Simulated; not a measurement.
# Br12Mo4, a composed functional: a self-consistent calculation at fixed positions

Program: an electronic-structure code (development build), plane waves with its own PAW datasets. The cell is strained, with displaced atoms. It was generated, and needn't be a real material.

## Input

Lengths are in Å, energies in eV and positions fractional. Keys for the starting density, mixing and convergence are left out.

```yaml
crystal:
  lattice:
    - [6.399781, 0.059243, 0.008018]
    - [0.102613, 10.927628, 0.197882]
    - [0.007368, 0.104978, 5.896455]
  atoms:
    - { symbol: Br, position: [0.597628, 0.6079, 0.22185] }
    - { symbol: Br, position: [0.408554, 0.40196, 0.721172] }
    - { symbol: Br, position: [0.57742, 0.915551, 0.259211] }
    - { symbol: Br, position: [0.402608, 0.0971, 0.748751] }
    - { symbol: Br, position: [0.554887, 0.254317, 0.240183] }
    - { symbol: Br, position: [0.43144, 0.742198, 0.754482] }
    - { symbol: Br, position: [0.937614, 0.250605, 0.761068] }
    - { symbol: Br, position: [0.026174, 0.745287, 0.247847] }
    - { symbol: Mo, position: [0.256395, 0.248304, 0.014719] }
    - { symbol: Mo, position: [0.758139, 0.755112, 0.51232] }
    - { symbol: Mo, position: [0.233849, 0.256807, 0.483972] }
    - { symbol: Mo, position: [0.743274, 0.743864, 0.98542] }
    - { symbol: Br, position: [0.087521, 0.409015, 0.242146] }
    - { symbol: Br, position: [0.910743, 0.587889, 0.758266] }
    - { symbol: Br, position: [0.108123, 0.087337, 0.266349] }
    - { symbol: Br, position: [0.934561, 0.909176, 0.73171] }
kpoints:
  mp_grid: { grid: [3, 2, 3], shift: [0.5, 0.5, 0.5] }
magnetization:
  spin_polarized: false
scf:
  occupations: { method: fermi_dirac }
  lower_state_search: "off"
hamiltonian:
  pseudopotentials: { kind: paw }
  xc: { exchange: rpbe, correlation: pbe }
basis:
  ecutwfc: 420
```

## Result

- Free energy: -53329.1618 eV per cell, -3333.0726 eV per atom (its zero depends on the PAW datasets)
- Energy extrapolated to zero smearing: -53328.8280 eV per cell
- Valence electrons: 140
- k-points at the start of the run: 9
- Spin: not polarised

Electrons near each atom are the smooth valence density's integral over a sphere (radii in Å: Br 1.40, Mo 1.40). The spheres may overlap, only waves up to 11 Å⁻¹ are summed, and the values aren't ionic charges.

| Atom | Electrons |
|---|---|
| Br 1 | 6.40 |
| Br 2 | 6.23 |
| Br 3 | 6.15 |
| Br 4 | 6.22 |
| Br 5 | 6.31 |
| Br 6 | 6.26 |
| Br 7 | 6.21 |
| Br 8 | 6.39 |
| Mo 9 | 12.96 |
| Mo 10 | 12.94 |
| Mo 11 | 13.01 |
| Mo 12 | 13.11 |
| Br 13 | 6.33 |
| Br 14 | 6.26 |
| Br 15 | 6.26 |
| Br 16 | 6.20 |

Long-wave Fourier components of the smooth valence density, as its integral over the cell times exp(-iG·r), in electrons:

| h k l | d, Å | Re | Im |
|---|---|---|---|
| 0 1 0 | 10.921 | -0.59 | -0.12 |
| 1 0 0 | 6.399 | 1.36 | -0.83 |
| 0 0 1 | 5.894 | -0.08 | -0.20 |
| 1 1 0 | 5.566 | -51.9 | -0.89 |
| 1 -1 0 | 5.477 | 50.8 | -1.37 |
| 0 2 0 | 5.460 | -50.2 | -0.24 |
| 0 1 1 | 5.266 | -5.25 | -0.07 |
| 0 1 -1 | 5.111 | 1.50 | 0.95 |
| 1 0 1 | 4.339 | -5.06 | 1.61 |
| 1 0 -1 | 4.331 | -0.12 | 0.39 |
| 1 2 0 | 4.192 | 1.56 | -0.36 |
| 1 -2 0 | 4.116 | -0.79 | -1.94 |
| 1 1 1 | 4.088 | -0.20 | 0.84 |
| 0 2 1 | 4.079 | -1.01 | -4.10 |

This state isn't known to be the ground state.
